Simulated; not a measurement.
# TiCs2Br6, a composed functional: a self-consistent calculation at fixed positions

Program: an electronic-structure code (development build), plane waves with its own PAW datasets. The cell is a known structure type with other elements put in, then strained and with its atoms displaced. It was generated, and needn't be a real material.

## Input

Lengths are in Å, energies in eV and positions fractional. Keys for the starting density, mixing and convergence are left out.

```yaml
crystal:
  lattice:
    - [0.099338, 5.369109, 5.374736]
    - [5.297661, 0.240592, 5.233482]
    - [5.493273, 5.423467, 0.04498]
  atoms:
    - { symbol: Ti, position: [0.998922, 0.995747, 0.995919] }
    - { symbol: Cs, position: [0.25898, 0.266004, 0.226344] }
    - { symbol: Cs, position: [0.782173, 0.716261, 0.75355] }
    - { symbol: Br, position: [0.751389, 0.229841, 0.220663] }
    - { symbol: Br, position: [0.231127, 0.763775, 0.229973] }
    - { symbol: Br, position: [0.207922, 0.764638, 0.773315] }
    - { symbol: Br, position: [0.791877, 0.217787, 0.752084] }
    - { symbol: Br, position: [0.225757, 0.236407, 0.771785] }
    - { symbol: Br, position: [0.775333, 0.789664, 0.212256] }
kpoints:
  mp_grid: { grid: [3, 3, 3], shift: [0.5, 0.0, 0.5] }
magnetization:
  spin_polarized: false
scf:
  occupations: { method: fermi_dirac }
  lower_state_search: "off"
hamiltonian:
  pseudopotentials: { kind: paw }
  xc: { exchange: r2scan, correlation: pbesol }
basis:
  ecutwfc: 500
```

## Result

- Free energy: -30709.8701 eV per cell, -3412.2078 eV per atom (its zero depends on the PAW datasets)
- Energy extrapolated to zero smearing: -30709.8701 eV per cell
- Valence electrons: 72
- k-points at the start of the run: 14
- Spin: not polarised

Electrons near each atom are the smooth valence density's integral over a sphere (radii in Å: Ti 1.40, Cs 1.40, Br 1.40). The spheres may overlap, only waves up to 11 Å⁻¹ are summed, and the values aren't ionic charges.

| Atom | Electrons |
|---|---|
| Ti 1 | 11.19 |
| Cs 2 | 6.69 |
| Cs 3 | 6.70 |
| Br 4 | 6.20 |
| Br 5 | 6.18 |
| Br 6 | 6.21 |
| Br 7 | 6.22 |
| Br 8 | 6.19 |
| Br 9 | 6.27 |

Long-wave Fourier components of the smooth valence density, as its integral over the cell times exp(-iG·r), in electrons:

| h k l | d, Å | Re | Im |
|---|---|---|---|
| 1 1 1 | 6.267 | 14.7 | 0.81 |
| 0 0 1 | 6.195 | 16.2 | 0.56 |
| 1 0 0 | 6.114 | 16.6 | -0.06 |
| 0 1 0 | 5.898 | 12.8 | 0.07 |
| 0 1 1 | 5.339 | 8.73 | -0.43 |
| 1 1 0 | 5.278 | 8.91 | 3.46 |
| 1 0 1 | 5.267 | 8.72 | 3.31 |
| 1 1 2 | 3.859 | 9.56 | -0.94 |
| 2 1 1 | 3.797 | 9.17 | 2.22 |
| 1 0 -1 | 3.791 | 9.49 | -3.28 |
| 1 2 1 | 3.717 | 9.32 | 1.37 |
| 0 1 -1 | 3.663 | 9.12 | 0.90 |
| 1 -1 0 | 3.649 | 9.00 | -0.92 |
| 0 1 2 | 3.270 | 5.94 | 0.44 |

This state isn't known to be the ground state.
